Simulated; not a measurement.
# PdHgBr6Cs2, r2SCAN: a self-consistent calculation at fixed positions

Program: an electronic-structure code (development build), plane waves with its own PAW datasets. The cell is a known structure type with other elements put in, then strained and with its atoms displaced. It was generated, and needn't be a real material.

## Input

Lengths are in Å, energies in eV and positions fractional. Keys for the starting density, mixing and convergence are left out.

```yaml
crystal:
  lattice:
    - [0.075386, 7.858928, -0.043808]
    - [7.781001, 0.075386, -0.335066]
    - [4.173316, 3.999205, -5.836789]
  atoms:
    - { symbol: Pd, position: [0.004215, 0.007067, 0.993164] }
    - { symbol: Hg, position: [0.493482, 0.489214, 0.008028] }
    - { symbol: Br, position: [0.291365, 0.287304, 0.418376] }
    - { symbol: Br, position: [0.708543, 0.692834, 0.585347] }
    - { symbol: Cs, position: [0.755469, 0.259412, 0.490093] }
    - { symbol: Cs, position: [0.260153, 0.75904, 0.484962] }
    - { symbol: Br, position: [0.227123, 0.218255, 0.996908] }
    - { symbol: Br, position: [0.213176, 0.781605, 0.992874] }
    - { symbol: Br, position: [0.777836, 0.784993, 0.004649] }
    - { symbol: Br, position: [0.78034, 0.217571, 0.003899] }
kpoints:
  mp_grid: { grid: [3, 3, 3], shift: [0.5, 0.5, 0.0] }
magnetization:
  spin_polarized: false
scf:
  occupations: { method: fermi_dirac, width: 0.1071 }
  lower_state_search: "off"
hamiltonian:
  pseudopotentials: { kind: paw }
  xc: r2scan
basis:
  ecutwfc: 500
```

## Result

- Free energy: -48953.8956 eV per cell, -4895.3896 eV per atom (its zero depends on the PAW datasets)
- Energy extrapolated to zero smearing: -48953.8953 eV per cell
- Valence electrons: 98
- k-points at the start of the run: 14
- Spin: not polarised

Electrons near each atom are the smooth valence density's integral over a sphere (radii in Å: Pd 1.40, Hg 1.40, Br 1.40, Cs 1.40). The spheres may overlap, only waves up to 11 Å⁻¹ are summed, and the values aren't ionic charges.

| Atom | Electrons |
|---|---|
| Pd 1 | 17.40 |
| Hg 2 | 18.70 |
| Br 3 | 6.21 |
| Br 4 | 6.15 |
| Cs 5 | 6.67 |
| Cs 6 | 6.67 |
| Br 7 | 6.14 |
| Br 8 | 6.18 |
| Br 9 | 6.14 |
| Br 10 | 6.18 |

Long-wave Fourier components of the smooth valence density, as its integral over the cell times exp(-iG·r), in electrons:

| h k l | d, Å | Re | Im |
|---|---|---|---|
| 0 1 1 | 6.663 | 0.73 | -0.49 |
| 1 0 1 | 6.475 | 0.38 | 0.50 |
| 1 0 0 | 6.414 | -0.42 | -1.10 |
| 0 1 0 | 6.146 | -0.15 | -2.10 |
| 0 0 1 | 5.631 | 32.8 | -1.00 |
| 1 1 1 | 5.573 | 31.8 | 2.14 |
| 1 -1 0 | 5.470 | 31.8 | -1.19 |
| 1 1 2 | 4.105 | 31.6 | 1.16 |
| 1 -1 -1 | 4.034 | 31.2 | -0.33 |
| 2 0 1 | 3.929 | 30.4 | -0.04 |
| 0 2 1 | 3.879 | 30.1 | 1.29 |
| 1 1 0 | 3.831 | 30.4 | -0.36 |
| 1 -1 1 | 3.822 | 30.7 | 0.67 |
| 0 1 2 | 3.500 | 6.61 | 1.16 |

This state isn't known to be the ground state.
